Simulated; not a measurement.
# Si4Ir4Ca3, PBEsol: a self-consistent calculation at fixed positions

Program: an electronic-structure code (development build), plane waves with its own PAW datasets. The cell matches entry 1532208 of the Crystallography Open Database, at 1.026 times its volume per atom.

## Input

Lengths are in Å, energies in eV and positions fractional. Keys for the starting density, mixing and convergence are left out.

```yaml
crystal:
  lattice:
    - [-3.740618, 3.740618, 3.740618]
    - [3.740618, -3.740618, 3.740618]
    - [3.740618, 3.740618, -3.740618]
  atoms:
    - { symbol: Si, position: [0.6312, 0.6312, 0.6312] }
    - { symbol: Si, position: [0.3688, 0.0, 0.0] }
    - { symbol: Si, position: [0.0, 0.0, 0.3688] }
    - { symbol: Si, position: [0.0, 0.3688, 0.0] }
    - { symbol: Ir, position: [0.27562, 0.27562, 0.27562] }
    - { symbol: Ir, position: [0.72438, 0.0, 0.0] }
    - { symbol: Ir, position: [0.0, 0.0, 0.72438] }
    - { symbol: Ir, position: [0.0, 0.72438, 0.0] }
    - { symbol: Ca, position: [0.0, 0.5, 0.5] }
    - { symbol: Ca, position: [0.5, 0.0, 0.5] }
    - { symbol: Ca, position: [0.5, 0.5, 0.0] }
kpoints:
  mp_grid: { grid: [4, 4, 4], shift: [0.5, 0.5, 0.5] }
magnetization:
  spin_polarized: false
scf:
  occupations: { method: fermi_dirac }
  lower_state_search: "off"
hamiltonian:
  pseudopotentials: { kind: paw }
  xc: pbesol
basis:
  ecutwfc: 420
```

## Result

- Free energy: -55073.0345 eV per cell, -5006.6395 eV per atom (its zero depends on the PAW datasets)
- Energy extrapolated to zero smearing: -55072.9570 eV per cell
- Valence electrons: 114
- k-points at the start of the run: 6
- Spin: not polarised

Electrons near each atom are the smooth valence density's integral over a sphere (radii in Å: Si 1.40, Ir 1.40, Ca 1.40). The spheres may overlap, only waves up to 11 Å⁻¹ are summed, and the values aren't ionic charges.

| Atom | Electrons |
|---|---|
| Si 1 | 3.80 |
| Si 2 | 3.80 |
| Si 3 | 3.80 |
| Si 4 | 3.80 |
| Ir 5 | 16.22 |
| Ir 6 | 16.22 |
| Ir 7 | 16.22 |
| Ir 8 | 16.22 |
| Ca 9 | 8.49 |
| Ca 10 | 8.49 |
| Ca 11 | 8.49 |

Long-wave Fourier components of the smooth valence density, as its integral over the cell times exp(-iG·r), in electrons:

| h k l | d, Å | Re | Im |
|---|---|---|---|
| 0 0 1 | 5.290 | 17.6 | 0.00 |
| 0 1 0 | 5.290 | 17.6 | 0.00 |
| 0 1 -1 | 5.290 | 17.6 | 0.00 |
| 1 0 0 | 5.290 | 17.6 | 0.00 |
| 1 0 -1 | 5.290 | 17.6 | 0.00 |
| 1 -1 0 | 5.290 | 17.6 | 0.00 |
| 1 1 -1 | 3.741 | 7.10 | 0.00 |
| 1 -1 1 | 3.741 | 7.10 | 0.00 |
| 1 -1 -1 | 3.741 | 7.10 | 0.00 |
| 0 1 1 | 3.054 | -9.06 | 20.5 |
| 0 1 -2 | 3.054 | -9.06 | 20.5 |
| 0 2 -1 | 3.054 | -9.06 | -20.5 |
| 1 0 1 | 3.054 | -9.06 | 20.5 |
| 1 0 -2 | 3.054 | -9.06 | 20.5 |

This state isn't known to be the ground state.
